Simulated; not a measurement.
# Be4Ga4Ge4, r2SCAN: a self-consistent calculation at fixed positions

Program: an electronic-structure code (development build), plane waves with its own PAW datasets. The cell is a known structure type with other elements put in, at an estimated volume. It was generated, and needn't be a real material.

## Input

Lengths are in Å, energies in eV and positions fractional. Keys for the starting density, mixing and convergence are left out.

```yaml
crystal:
  lattice:
    - [3.765225, 0.0, 0.0]
    - [-1.882613, 3.260783, 0.0]
    - [0.0, 0.0, 15.430739]
  atoms:
    - { symbol: Be, position: [0.0, 0.0, 0.25] }
    - { symbol: Be, position: [0.0, 0.0, 0.75] }
    - { symbol: Ga, position: [0.3333, 0.6667, 0.1467] }
    - { symbol: Ga, position: [0.6666, 0.3333, 0.6467] }
    - { symbol: Ga, position: [0.3333, 0.6667, 0.3533] }
    - { symbol: Ga, position: [0.6667, 0.3334, 0.8533] }
    - { symbol: Ge, position: [0.3333, 0.6667, 0.6145] }
    - { symbol: Ge, position: [0.6666, 0.3333, 0.1145] }
    - { symbol: Ge, position: [0.3333, 0.6667, 0.8855] }
    - { symbol: Ge, position: [0.6667, 0.3334, 0.3855] }
    - { symbol: Be, position: [0.0, 0.0, 0.0] }
    - { symbol: Be, position: [0.0, 0.0, 0.5] }
kpoints:
  mp_grid: { grid: [6, 6, 2], shift: [0.0, 0.0, 0.5] }
magnetization:
  spin_polarized: false
scf:
  occupations: { method: fermi_dirac, width: 0.0149 }
  lower_state_search: "off"
hamiltonian:
  pseudopotentials: { kind: paw }
  xc: r2scan
basis:
  ecutwfc: 500
```

## Result

- Free energy: -32735.2888 eV per cell, -2727.9407 eV per atom (its zero depends on the PAW datasets)
- Energy extrapolated to zero smearing: -32735.2857 eV per cell
- Valence electrons: 116
- k-points at the start of the run: 21
- Spin: not polarised

Electrons near each atom are the smooth valence density's integral over a sphere (radii in Å: Be 1.31, Ga 1.40, Ge 1.40). The spheres may overlap, only waves up to 11 Å⁻¹ are summed, and the values aren't ionic charges.

| Atom | Electrons |
|---|---|
| Be 1 | 1.43 |
| Be 2 | 1.43 |
| Ga 3 | 12.66 |
| Ga 4 | 12.66 |
| Ga 5 | 12.66 |
| Ga 6 | 12.66 |
| Ge 7 | 13.42 |
| Ge 8 | 13.42 |
| Ge 9 | 13.42 |
| Ge 10 | 13.42 |
| Be 11 | 1.27 |
| Be 12 | 1.27 |

Long-wave Fourier components of the smooth valence density, as its integral over the cell times exp(-iG·r), in electrons:

| h k l | d, Å | Re | Im |
|---|---|---|---|
| 0 0 2 | 7.715 | -6.21 | 0.00 |
| 0 0 4 | 3.858 | -74.1 | 0.00 |
| 0 1 0 | 3.261 | -37.2 | 0.01 |
| 1 0 0 | 3.261 | -37.2 | -0.01 |
| 1 -1 0 | 3.261 | -37.2 | -0.01 |
| 0 1 1 | 3.190 | 3.00 | 0.00 |
| 0 1 -1 | 3.190 | -2.99 | 0.00 |
| 1 0 1 | 3.190 | -3.00 | 0.00 |
| 1 0 -1 | 3.190 | 2.99 | 0.00 |
| 1 -1 1 | 3.190 | 2.99 | 0.00 |
| 1 -1 -1 | 3.190 | -2.99 | 0.00 |
| 0 1 2 | 3.003 | 2.28 | -0.01 |
| 0 1 -2 | 3.003 | 2.30 | 0.01 |
| 1 0 2 | 3.003 | 2.28 | 0.01 |

This state isn't known to be the ground state.
